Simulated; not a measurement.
# Ba2Mg2F8, a composed functional: a self-consistent calculation at fixed positions

Program: an electronic-structure code (development build), plane waves with its own PAW datasets. The cell is strained, with displaced atoms. It was generated, and needn't be a real material.

## Input

Lengths are in Å, energies in eV and positions fractional. Keys for the starting density, mixing and convergence are left out.

```yaml
crystal:
  lattice:
    - [4.144744, 0.006045, -0.057]
    - [2.061745, -7.322511, 0.093621]
    - [0.080406, 0.097985, -5.77346]
  atoms:
    - { symbol: Ba, position: [0.822177, 0.313672, 0.46431] }
    - { symbol: Ba, position: [0.126415, 0.714449, 0.955676] }
    - { symbol: Mg, position: [0.456064, 0.147959, 0.990638] }
    - { symbol: Mg, position: [0.569953, 0.82219, 0.489559] }
    - { symbol: F, position: [0.265662, 0.40263, 0.195841] }
    - { symbol: F, position: [0.705308, 0.588446, 0.688524] }
    - { symbol: F, position: [0.359709, 0.339206, 0.719447] }
    - { symbol: F, position: [0.697071, 0.680189, 0.242482] }
    - { symbol: F, position: [0.470356, 0.05431, 0.343285] }
    - { symbol: F, position: [0.566624, 0.938072, 0.823249] }
    - { symbol: F, position: [0.903342, 0.157324, 0.005715] }
    - { symbol: F, position: [0.107365, 0.819958, 0.481987] }
kpoints:
  mp_grid: { grid: [5, 3, 3], shift: [0.5, 0.0, 0.5] }
magnetization:
  spin_polarized: false
scf:
  occupations: { method: gaussian, width: 0.0399 }
  lower_state_search: "off"
hamiltonian:
  pseudopotentials: { kind: paw }
  xc: { exchange: { rpw86: 0.42, b88: 0.58 }, correlation: lda }
basis:
  ecutwfc: 420
```

## Result

- Free energy: -22579.0492 eV per cell, -1881.5874 eV per atom (its zero depends on the PAW datasets)
- Energy extrapolated to zero smearing: -22579.0492 eV per cell
- Valence electrons: 96
- k-points at the start of the run: 23
- Spin: not polarised

Electrons near each atom are the smooth valence density's integral over a sphere (radii in Å: Ba 1.40, Mg 1.40, F 0.96). The spheres may overlap, only waves up to 11 Å⁻¹ are summed, and the values aren't ionic charges.

| Atom | Electrons |
|---|---|
| Ba 1 | 7.44 |
| Ba 2 | 7.36 |
| Mg 3 | 9.86 |
| Mg 4 | 10.27 |
| F 5 | 6.74 |
| F 6 | 6.78 |
| F 7 | 6.76 |
| F 8 | 6.82 |
| F 9 | 6.77 |
| F 10 | 6.81 |
| F 11 | 6.76 |
| F 12 | 6.76 |

Long-wave Fourier components of the smooth valence density, as its integral over the cell times exp(-iG·r), in electrons:

| h k l | d, Å | Re | Im |
|---|---|---|---|
| 0 1 0 | 7.322 | 5.91 | 2.11 |
| 0 0 1 | 5.769 | -2.12 | -0.58 |
| 0 1 -1 | 4.608 | 4.14 | -12.3 |
| 0 1 1 | 4.460 | 2.29 | -13.8 |
| 1 0 0 | 3.989 | -18.9 | 4.08 |
| 1 1 0 | 3.985 | -18.2 | 2.89 |
| 0 2 0 | 3.661 | -13.5 | 0.69 |
| 1 0 1 | 3.337 | 0.61 | -8.88 |
| 1 1 1 | 3.306 | -0.91 | 15.3 |
| 1 1 -1 | 3.252 | 0.91 | 10.2 |
| 1 0 -1 | 3.228 | 4.72 | -2.64 |
| 1 -1 0 | 3.162 | -0.78 | -0.68 |
| 1 2 0 | 3.155 | 5.55 | -0.87 |
| 0 2 -1 | 3.139 | 6.53 | -22.0 |

This state isn't known to be the ground state.
